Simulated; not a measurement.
# Ta2O5, r2SCAN with spin-orbit coupling: a self-consistent calculation at fixed positions

Program: an electronic-structure code (development build), plane waves with its own PAW datasets. The cell is strained, with displaced atoms. It was generated, and needn't be a real material.

## Input

Lengths are in Å, energies in eV and positions fractional. Keys for the starting density, mixing and convergence are left out.

```yaml
crystal:
  lattice:
    - [2.62081792, 2.37739503, 0.00249533]
    - [2.61270649, -2.36837546, 0.01260896]
    - [1.81505885, 0.01512353, -5.59436847]
  atoms:
    - { symbol: Ta, position: [0.2208188, 0.21887606, 0.72857565] }
    - { symbol: Ta, position: [0.7874478, 0.78741816, 0.27610927] }
    - { symbol: O, position: [0.34918127, 0.03085133, 0.06381412] }
    - { symbol: O, position: [0.98087771, 0.64057883, 0.93608122] }
    - { symbol: O, position: [0.77900116, 0.42786614, 0.67547217] }
    - { symbol: O, position: [0.57701435, 0.23430788, 0.31882747] }
    - { symbol: O, position: [0.22037598, 0.80172646, 0.50218369] }
kpoints:
  mp_grid: { grid: [5, 5, 3], shift: [0.5, 0.0, 0.5] }
magnetization:
  noncollinear: true
  spin_orbit: true
scf:
  occupations: { method: fermi_dirac, width: 0.0506 }
hamiltonian:
  pseudopotentials: { kind: paw_fr }
  xc: r2scan
basis:
  ecutwfc: 500
```

## Result

- Free energy: -22685.2556 eV per cell, -3240.7508 eV per atom (its zero depends on the PAW datasets)
- Energy extrapolated to zero smearing: -22685.2556 eV per cell
- Valence electrons: 56
- k-points at the start of the run: 38
- Spin: spinor wavefunctions, with every site's spin moment under 0.01 μB

Electrons near each atom are the smooth valence density's integral over a sphere (radii in Å: Ta 1.40, O 0.95). The spheres may overlap, only waves up to 11 Å⁻¹ are summed, and the values aren't ionic charges.

| Atom | Electrons |
|---|---|
| Ta 1 | 11.85 |
| Ta 2 | 11.81 |
| O 3 | 5.76 |
| O 4 | 5.76 |
| O 5 | 5.99 |
| O 6 | 6.00 |
| O 7 | 5.86 |

Long-wave Fourier components of the smooth valence density, as its integral over the cell times exp(-iG·r), in electrons:

| h k l | d, Å | Re | Im |
|---|---|---|---|
| 0 0 1 | 5.599 | -3.02 | 0.04 |
| 1 0 0 | 3.440 | 2.51 | -1.22 |
| 0 1 0 | 3.433 | 2.45 | 0.42 |
| 1 0 1 | 3.259 | 11.5 | 5.56 |
| 0 1 1 | 3.242 | 10.4 | -6.66 |
| 0 0 2 | 2.800 | -6.25 | 0.02 |
| 0 1 -1 | 2.689 | -5.99 | 7.38 |
| 1 0 -1 | 2.686 | -5.92 | -7.84 |
| 1 1 1 | 2.589 | -0.14 | 0.07 |
| 1 1 0 | 2.491 | -8.40 | -0.26 |
| 1 0 2 | 2.443 | -2.35 | -7.84 |
| 0 1 2 | 2.431 | -2.02 | 7.70 |
| 1 -1 0 | 2.373 | -1.71 | -14.7 |
| 1 1 2 | 2.231 | -3.81 | -0.91 |

This state isn't known to be the ground state.
